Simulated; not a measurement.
# Zn2Ba2Sn2, HSE06: a self-consistent calculation at fixed positions

Program: an electronic-structure code (development build), plane waves with its own PAW datasets. The cell is a known structure type with other elements put in, at an estimated volume. It was generated, and needn't be a real material.

## Input

Lengths are in Å, energies in eV and positions fractional. Keys for the starting density, mixing and convergence are left out.

```yaml
crystal:
  lattice:
    - [4.655071, 0.0, 0.0]
    - [-2.327535, 4.031414, 0.0]
    - [0.0, 0.0, 9.307269]
  atoms:
    - { symbol: Zn, position: [0.3333, 0.6667, 0.25] }
    - { symbol: Zn, position: [0.6666, 0.3333, 0.75] }
    - { symbol: Ba, position: [0.0, 0.0, 0.0] }
    - { symbol: Ba, position: [0.0, 0.0, 0.5] }
    - { symbol: Sn, position: [0.3333, 0.6667, 0.75] }
    - { symbol: Sn, position: [0.6666, 0.3333, 0.25] }
kpoints:
  mp_grid: { grid: [3, 3, 1], shift: [0, 0, 0] }
magnetization:
  spin_polarized: false
scf:
  occupations: { method: fermi_dirac, width: 0.0311 }
hamiltonian:
  pseudopotentials: { kind: paw }
  xc: hse06
basis:
  ecutwfc: 420
```

## Result

The hybrid ran on the mesh above. Its free energy and density were then corrected to a 5×5×2 mesh, by adding the change that a PBE run showed between the two meshes.

- Free energy: -30606.5995 eV per cell, -5101.0999 eV per atom (its zero depends on the PAW datasets)
- Valence electrons: 72
- k-points at the start of the run: 4
- Spin: not polarised

Electrons near each atom are the smooth valence density's integral over a sphere (radii in Å: Zn 1.40, Ba 1.40, Sn 1.40). The spheres may overlap, only waves up to 11 Å⁻¹ are summed, and the values aren't ionic charges.

| Atom | Electrons |
|---|---|
| Zn 1 | 11.25 |
| Zn 2 | 11.25 |
| Ba 3 | 7.37 |
| Ba 4 | 7.37 |
| Sn 5 | 12.46 |
| Sn 6 | 12.46 |

Long-wave Fourier components of the smooth valence density, as the integral over the cell of the density times exp(-iG·r), in electrons:

| h k l | d, Å | Re | Im |
|---|---|---|---|
| 0 0 2 | 4.654 | -30.2 | 0.00 |
| 0 1 0 | 4.031 | -9.52 | 0.00 |
| 1 -1 0 | 4.031 | -9.52 | -0.01 |
| 1 0 0 | 4.031 | -9.52 | -0.01 |
| 0 1 1 | 3.699 | -0.59 | 0.00 |
| 0 1 -1 | 3.699 | 0.59 | 0.00 |
| 1 -1 1 | 3.699 | -0.59 | 0.00 |
| 1 -1 -1 | 3.699 | 0.59 | 0.00 |
| 1 0 1 | 3.699 | 0.59 | 0.00 |
| 1 0 -1 | 3.699 | -0.59 | 0.00 |
| 0 1 2 | 3.047 | 23.9 | 0.00 |
| 0 1 -2 | 3.047 | 23.9 | 0.00 |
| 1 0 2 | 3.047 | 23.9 | 0.01 |
| 1 0 -2 | 3.047 | 23.9 | 0.01 |

This state isn't known to be the ground state.
